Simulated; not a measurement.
# S8Ta2B2, PBEsol: a self-consistent calculation at fixed positions

Program: an electronic-structure code (development build), plane waves with its own PAW datasets. The cell is a known structure type with other elements put in, at an estimated volume, with no exact symmetry. It was generated, and needn't be a real material.

## Input

Lengths are in Å, energies in eV and positions fractional. Keys for the starting density, mixing and convergence are left out.

```yaml
crystal:
  lattice:
    - [-3.92894357, 3.93458857, 3.41705905]
    - [4.000852, -3.97127854, 3.54004983]
    - [3.97458566, 4.01692064, -3.45861036]
  atoms:
    - { symbol: S, position: [0.491117, 0.323983, 0.175069] }
    - { symbol: S, position: [0.074695, 0.399966, 0.326731] }
    - { symbol: S, position: [0.139802, 0.309554, 0.8189] }
    - { symbol: S, position: [0.077936, 0.740354, 0.672279] }
    - { symbol: S, position: [0.251618, 0.925838, 0.329619] }
    - { symbol: S, position: [0.676303, 0.510928, 0.834121] }
    - { symbol: S, position: [0.604232, 0.924737, 0.669151] }
    - { symbol: S, position: [0.676877, 0.844438, 0.16531] }
    - { symbol: Ta, position: [0.006675, 0.002324, 0.000703] }
    - { symbol: Ta, position: [0.742782, 0.244791, 0.503025] }
    - { symbol: B, position: [0.496379, 0.49798, 0.995932] }
    - { symbol: B, position: [0.252271, 0.753941, 0.502828] }
kpoints:
  mp_grid: { grid: [4, 4, 3], shift: [0.5, 0.5, 0.0] }
magnetization:
  spin_polarized: false
scf:
  occupations: { method: methfessel_paxton, width: 0.1074 }
  lower_state_search: "off"
hamiltonian:
  pseudopotentials: { kind: paw }
  xc: pbesol
basis:
  ecutwfc: 420
```

## Result

- Free energy: -27003.3188 eV per cell, -2250.2766 eV per atom (its zero depends on the PAW datasets)
- Energy extrapolated to zero smearing: -27003.3189 eV per cell
- Valence electrons: 80
- k-points at the start of the run: 24
- Spin: not polarised

Electrons near each atom are the smooth valence density's integral over a sphere (radii in Å: S 1.32, Ta 1.40, B 1.15). The spheres may overlap, only waves up to 11 Å⁻¹ are summed, and the values aren't ionic charges.

| Atom | Electrons |
|---|---|
| S 1 | 5.48 |
| S 2 | 5.43 |
| S 3 | 5.49 |
| S 4 | 5.53 |
| S 5 | 5.51 |
| S 6 | 5.55 |
| S 7 | 5.50 |
| S 8 | 5.49 |
| Ta 9 | 10.92 |
| Ta 10 | 10.87 |
| B 11 | 3.59 |
| B 12 | 3.59 |

Long-wave Fourier components of the smooth valence density, as its integral over the cell times exp(-iG·r), in electrons:

| h k l | d, Å | Re | Im |
|---|---|---|---|
| 0 0 1 | 5.663 | -0.06 | 0.30 |
| 1 -1 0 | 5.598 | 0.55 | -0.08 |
| 0 1 0 | 5.296 | 6.59 | -6.15 |
| 0 1 -1 | 5.263 | 5.68 | 6.01 |
| 1 0 0 | 5.208 | 5.93 | 5.63 |
| 1 0 -1 | 5.189 | 6.81 | -6.19 |
| 1 -1 -1 | 3.987 | 27.4 | 0.03 |
| 1 -1 1 | 3.975 | 26.6 | -0.54 |
| 1 1 -1 | 3.478 | -0.35 | -1.41 |
| 0 1 1 | 3.201 | 0.31 | 0.69 |
| 1 -2 0 | 3.190 | 0.22 | -0.21 |
| 1 -2 1 | 3.180 | 0.32 | 0.39 |
| 0 1 -2 | 3.180 | 1.07 | -0.04 |
| 1 0 1 | 3.179 | 0.48 | -0.28 |

This state isn't known to be the ground state.
